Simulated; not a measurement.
# Pd4Cd4, PBE: a self-consistent calculation at fixed positions

Program: an electronic-structure code (development build), plane waves with its own PAW datasets. The cell is a known structure type with other elements put in, at an estimated volume. It was generated, and needn't be a real material.

## Input

Lengths are in Å, energies in eV and positions fractional. Keys for the starting density, mixing and convergence are left out.

```yaml
crystal:
  lattice:
    - [3.772167, 0.0, 0.0]
    - [0.0, 3.772167, 0.0]
    - [0.0, 0.0, 11.906174]
  atoms:
    - { symbol: Pd, position: [0.0, 0.0, 0.0] }
    - { symbol: Pd, position: [0.5, 0.0, 0.5] }
    - { symbol: Pd, position: [0.5, 0.5, 0.0] }
    - { symbol: Pd, position: [0.0, 0.5, 0.5] }
    - { symbol: Cd, position: [0.25, 0.25, 0.153] }
    - { symbol: Cd, position: [0.25, 0.25, 0.653] }
    - { symbol: Cd, position: [0.75, 0.75, 0.347] }
    - { symbol: Cd, position: [0.75, 0.75, 0.847] }
kpoints:
  mp_grid: { grid: [5, 5, 2], shift: [0.5, 0.5, 0.0] }
magnetization:
  spin_polarized: false
scf:
  occupations: { method: fermi_dirac, width: 0.1368 }
  lower_state_search: "off"
hamiltonian:
  pseudopotentials: { kind: paw }
  xc: pbe
basis:
  ecutwfc: 420
```

## Result

- Free energy: -60901.2278 eV per cell, -7612.6535 eV per atom (its zero depends on the PAW datasets)
- Energy extrapolated to zero smearing: -60901.1233 eV per cell
- Valence electrons: 152
- k-points at the start of the run: 12
- Spin: not polarised

Electrons near each atom are the smooth valence density's integral over a sphere (radii in Å: Pd 1.40, Cd 1.40). The spheres may overlap, only waves up to 11 Å⁻¹ are summed, and the values aren't ionic charges.

| Atom | Electrons |
|---|---|
| Pd 1 | 17.73 |
| Pd 2 | 17.73 |
| Pd 3 | 17.73 |
| Pd 4 | 17.73 |
| Cd 5 | 19.12 |
| Cd 6 | 19.12 |
| Cd 7 | 19.12 |
| Cd 8 | 19.12 |

Long-wave Fourier components of the smooth valence density, as its integral over the cell times exp(-iG·r), in electrons:

| h k l | d, Å | Re | Im |
|---|---|---|---|
| 0 0 2 | 5.953 | 39.6 | 0.00 |
| 0 1 2 | 3.186 | -52.4 | 0.00 |
| 0 1 -2 | 3.186 | 52.4 | 0.00 |
| 1 0 2 | 3.186 | -52.4 | 0.00 |
| 1 0 -2 | 3.186 | 52.4 | 0.00 |
| 0 0 4 | 2.977 | 5.30 | 0.00 |
| 1 1 0 | 2.667 | -49.3 | 0.00 |
| 1 -1 0 | 2.667 | 49.3 | 0.00 |
| 1 1 1 | 2.603 | 41.1 | 0.00 |
| 1 1 -1 | 2.603 | 41.1 | 0.00 |
| 1 -1 1 | 2.603 | 41.1 | 0.00 |
| 1 -1 -1 | 2.603 | 41.1 | 0.00 |
| 1 1 2 | 2.434 | 15.6 | 0.00 |
| 1 1 -2 | 2.434 | 15.6 | 0.00 |

This state isn't known to be the ground state.
